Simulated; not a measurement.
# Ti2Ir2CeNb, BLYP: a self-consistent calculation at fixed positions

Program: an electronic-structure code (development build), plane waves with its own PAW datasets. The cell is a crystal's, with a point defect. It was generated, and needn't be a real material.

## Input

Lengths are in Å, energies in eV and positions fractional. Keys for the starting density, mixing and convergence are left out.

```yaml
crystal:
  lattice:
    - [3.72337, 0.014001, 0.010713]
    - [0.014001, 3.724865, -0.01903]
    - [0.020251, -0.035973, 7.028117]
  atoms:
    - { symbol: Ti, position: [0.742931, 0.267771, 0.003499] }
    - { symbol: Ti, position: [0.247542, 0.760302, 0.998727] }
    - { symbol: Ir, position: [0.246355, 0.258788, 0.239019] }
    - { symbol: Ir, position: [0.762833, 0.745333, 0.755766] }
    - { symbol: Ce, position: [0.253757, 0.263956, 0.649335] }
    - { symbol: Nb, position: [0.728837, 0.734832, 0.344636] }
kpoints:
  mp_grid: { grid: [5, 5, 3], shift: [0.0, 0.5, 0.5] }
magnetization:
  spin_polarized: false
scf:
  occupations: { method: fermi_dirac, width: 0.0743 }
  lower_state_search: "off"
hamiltonian:
  pseudopotentials: { kind: paw }
  xc: blyp
basis:
  ecutwfc: 420
```

## Result

- Free energy: -40093.6145 eV per cell, -6682.2691 eV per atom (its zero depends on the PAW datasets)
- Energy extrapolated to zero smearing: -40093.5274 eV per cell
- Valence electrons: 83
- k-points at the start of the run: 38
- Spin: not polarised

Electrons near each atom are the smooth valence density's integral over a sphere (radii in Å: Ti 1.40, Ir 1.40, Ce 1.40, Nb 1.40). The spheres may overlap, only waves up to 11 Å⁻¹ are summed, and the values aren't ionic charges.

| Atom | Electrons |
|---|---|
| Ti 1 | 11.67 |
| Ti 2 | 11.66 |
| Ir 3 | 16.47 |
| Ir 4 | 16.56 |
| Ce 5 | 9.83 |
| Nb 6 | 11.43 |

Long-wave Fourier components of the smooth valence density, as its integral over the cell times exp(-iG·r), in electrons:

| h k l | d, Å | Re | Im |
|---|---|---|---|
| 0 0 1 | 7.028 | 11.0 | -1.58 |
| 0 1 0 | 3.725 | -2.80 | 2.08 |
| 1 0 0 | 3.723 | -0.27 | 1.94 |
| 0 0 2 | 3.514 | -11.0 | 0.75 |
| 0 1 -1 | 3.305 | 11.7 | -1.84 |
| 1 0 1 | 3.298 | -10.5 | 0.03 |
| 1 0 -1 | 3.282 | 11.4 | -2.72 |
| 0 1 1 | 3.277 | -11.2 | -0.82 |
| 1 1 0 | 2.643 | -13.5 | -0.95 |
| 1 -1 0 | 2.623 | 13.4 | -1.40 |
| 0 1 -2 | 2.569 | 11.3 | -0.99 |
| 1 0 2 | 2.563 | -10.5 | -1.70 |
| 1 0 -2 | 2.548 | 8.89 | -0.54 |
| 0 1 2 | 2.543 | -9.68 | -1.25 |

This state isn't known to be the ground state.
